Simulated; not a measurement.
# HoIn, PBE: a self-consistent calculation at fixed positions

Program: an electronic-structure code (development build), plane waves with its own PAW datasets. The cell is a known structure type with other elements put in, then strained and with its atoms displaced. It was generated, and needn't be a real material.

## Input

Lengths are in Å, energies in eV and positions fractional. Keys for the starting density, mixing and convergence are left out.

```yaml
crystal:
  lattice:
    - [0.00068, 2.953087, 2.944809]
    - [3.041401, -0.024119, 2.969607]
    - [3.109682, 3.046166, -0.0924]
  atoms:
    - { symbol: Ho, position: [0.997756, 0.982104, 0.03239] }
    - { symbol: In, position: [0.516494, 0.484541, 0.485277] }
kpoints:
  mp_grid: { grid: [5, 5, 5], shift: [0.5, 0.0, 0.5] }
magnetization:
  spin_polarized: false
scf:
  occupations: { method: fermi_dirac }
  lower_state_search: "off"
hamiltonian:
  pseudopotentials: { kind: paw }
  xc: pbe
basis:
  ecutwfc: 420
```

## Result

- Free energy: -16914.8681 eV per cell, -8457.4341 eV per atom (its zero depends on the PAW datasets)
- Energy extrapolated to zero smearing: -16914.5192 eV per cell
- Valence electrons: 34
- k-points at the start of the run: 63
- Spin: not polarised

Electrons near each atom are the smooth valence density's integral over a sphere (radii in Å: Ho 1.40, In 1.40). The spheres may overlap, only waves up to 11 Å⁻¹ are summed, and the values aren't ionic charges.

| Atom | Electrons |
|---|---|
| Ho 1 | 18.99 |
| In 2 | 11.62 |

Long-wave Fourier components of the smooth valence density, as its integral over the cell times exp(-iG·r), in electrons:

| h k l | d, Å | Re | Im |
|---|---|---|---|
| 0 0 1 | 3.596 | 6.15 | -3.89 |
| 0 1 0 | 3.491 | 6.30 | 0.85 |
| 1 1 1 | 3.452 | 6.32 | -1.88 |
| 1 0 0 | 3.451 | 6.37 | 1.09 |
| 0 1 1 | 3.074 | 21.2 | 0.22 |
| 1 0 1 | 3.009 | 20.8 | -2.62 |
| 1 1 0 | 3.001 | 20.9 | 1.65 |
| 1 1 2 | 2.175 | 15.2 | -1.95 |
| 1 0 -1 | 2.171 | 15.3 | 1.23 |
| 0 1 -1 | 2.167 | 15.1 | 3.25 |
| 1 -1 0 | 2.127 | 15.2 | -2.02 |
| 1 2 1 | 2.125 | 15.2 | 1.29 |
| 2 1 1 | 2.085 | 14.9 | -0.71 |
| 0 1 2 | 1.876 | 4.28 | -3.74 |

This state isn't known to be the ground state.
